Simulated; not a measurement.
# Ta2O7K2Sr, PBE: a self-consistent calculation at fixed positions

Program: an electronic-structure code (development build), plane waves with its own PAW datasets. The cell is strained, with displaced atoms. It was generated, and needn't be a real material.

## Input

Lengths are in Å, energies in eV and positions fractional. Keys for the starting density, mixing and convergence are left out.

```yaml
crystal:
  lattice:
    - [-0.022397, 4.025898, 0.058993]
    - [4.109943, -0.022397, 0.081712]
    - [1.820468, 1.840531, -11.107616]
  atoms:
    - { symbol: Ta, position: [0.406355, 0.397324, 0.189541] }
    - { symbol: Ta, position: [0.596854, 0.600101, 0.805246] }
    - { symbol: O, position: [0.683396, 0.68456, 0.638471] }
    - { symbol: O, position: [0.322167, 0.326103, 0.358438] }
    - { symbol: O, position: [0.514434, 0.493351, 0.998882] }
    - { symbol: O, position: [0.092644, 0.58606, 0.829608] }
    - { symbol: O, position: [0.586444, 0.088005, 0.828818] }
    - { symbol: O, position: [0.914392, 0.406466, 0.172171] }
    - { symbol: O, position: [0.423813, 0.917063, 0.169716] }
    - { symbol: K, position: [0.19615, 0.194663, 0.611922] }
    - { symbol: K, position: [0.803021, 0.816421, 0.383389] }
    - { symbol: Sr, position: [0.001033, 0.99952, 0.005812] }
kpoints:
  mp_grid: { grid: [5, 5, 2], shift: [0.5, 0.0, 0.0] }
magnetization:
  spin_polarized: false
scf:
  occupations: { method: fermi_dirac }
  lower_state_search: "off"
hamiltonian:
  pseudopotentials: { kind: paw }
  xc: pbe
basis:
  ecutwfc: 420
```

## Result

- Free energy: -30471.6463 eV per cell, -2539.3039 eV per atom (its zero depends on the PAW datasets)
- Energy extrapolated to zero smearing: -30471.6463 eV per cell
- Valence electrons: 96
- k-points at the start of the run: 26
- Spin: not polarised

Electrons near each atom are the smooth valence density's integral over a sphere (radii in Å: Ta 1.40, O 0.95, K 1.40, Sr 1.40). The spheres may overlap, only waves up to 11 Å⁻¹ are summed, and the values aren't ionic charges.

| Atom | Electrons |
|---|---|
| Ta 1 | 11.69 |
| Ta 2 | 11.67 |
| O 3 | 5.70 |
| O 4 | 5.68 |
| O 5 | 5.70 |
| O 6 | 5.75 |
| O 7 | 5.72 |
| O 8 | 5.76 |
| O 9 | 5.73 |
| K 10 | 7.85 |
| K 11 | 7.85 |
| Sr 12 | 8.01 |

Long-wave Fourier components of the smooth valence density, as the integral over the cell of the density times exp(-iG·r), in electrons:

| h k l | d, Å | Re | Im |
|---|---|---|---|
| 0 0 1 | 11.168 | 14.8 | -0.42 |
| 0 0 2 | 5.584 | -14.4 | -0.92 |
| 0 1 0 | 4.069 | -12.3 | -0.70 |
| 0 1 1 | 4.011 | -13.6 | -1.04 |
| 1 0 0 | 3.981 | -13.4 | 0.74 |
| 1 0 1 | 3.941 | -12.3 | 0.20 |
| 0 0 3 | 3.723 | -7.56 | -0.65 |
| 0 1 -1 | 3.659 | 4.52 | 0.12 |
| 1 0 -1 | 3.585 | 3.22 | 0.42 |
| 0 1 2 | 3.537 | 3.08 | -0.61 |
| 1 0 2 | 3.498 | 3.95 | -0.28 |
| 0 1 -2 | 3.086 | 15.9 | 0.17 |
| 1 0 -2 | 3.035 | 15.2 | 0.01 |
| 0 1 3 | 2.965 | 14.9 | 0.15 |

This state isn't known to be the ground state.
